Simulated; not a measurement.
# LuS2K, PBEsol: a self-consistent calculation at fixed positions

Program: an electronic-structure code (development build), plane waves with its own PAW datasets. The cell is a known structure type with other elements put in, at an estimated volume, with no exact symmetry. It was generated, and needn't be a real material.

## Input

Lengths are in Å, energies in eV and positions fractional. Keys for the starting density, mixing and convergence are left out.

```yaml
crystal:
  lattice:
    - [1.90138482, 3.37401065, 0.00678383]
    - [-2.01329621, 3.43862291, 0.01792891]
    - [0.01604502, -2.24366137, 7.7329793]
  atoms:
    - { symbol: Lu, position: [0.507343, 0.508791, 0.482764] }
    - { symbol: S, position: [0.278708, 0.188204, 0.710007] }
    - { symbol: S, position: [0.800034, 0.766143, 0.314617] }
    - { symbol: K, position: [0.024671, 0.939962, 0.989719] }
kpoints:
  mp_grid: { grid: [5, 5, 3], shift: [0.0, 0.5, 0.0] }
magnetization:
  spin_polarized: false
scf:
  occupations: { method: fermi_dirac }
  lower_state_search: "off"
hamiltonian:
  pseudopotentials: { kind: paw }
  xc: pbesol
basis:
  ecutwfc: 420
```

## Result

- Free energy: -17904.4212 eV per cell, -4476.1053 eV per atom (its zero depends on the PAW datasets)
- Energy extrapolated to zero smearing: -17904.4212 eV per cell
- Valence electrons: 46
- k-points at the start of the run: 38
- Spin: not polarised

Electrons near each atom are the smooth valence density's integral over a sphere (radii in Å: Lu 1.40, S 1.32, K 1.40). The spheres may overlap, only waves up to 11 Å⁻¹ are summed, and the values aren't ionic charges.

| Atom | Electrons |
|---|---|
| Lu 1 | 22.85 |
| S 2 | 5.29 |
| S 3 | 5.45 |
| K 4 | 7.85 |

Long-wave Fourier components of the smooth valence density, as its integral over the cell times exp(-iG·r), in electrons:

| h k l | d, Å | Re | Im |
|---|---|---|---|
| 0 0 1 | 7.741 | -18.6 | -1.63 |
| 0 0 2 | 3.870 | 19.0 | 5.89 |
| 0 1 0 | 3.409 | -11.5 | 3.34 |
| 1 1 -1 | 3.365 | -12.2 | 4.66 |
| 1 0 0 | 3.311 | -12.2 | -0.12 |
| 0 1 -1 | 3.293 | 16.9 | -2.64 |
| 1 1 0 | 3.273 | 17.4 | -0.01 |
| 1 0 -1 | 3.216 | 17.2 | -2.92 |
| 0 1 1 | 2.972 | 26.0 | 3.32 |
| 1 1 -2 | 2.928 | 25.8 | -4.56 |
| 1 0 1 | 2.897 | 26.0 | -0.91 |
| 1 1 1 | 2.755 | -9.17 | 0.72 |
| 0 1 -2 | 2.755 | -9.45 | 6.09 |
| 1 0 -2 | 2.716 | -8.78 | 2.68 |

This state isn't known to be the ground state.
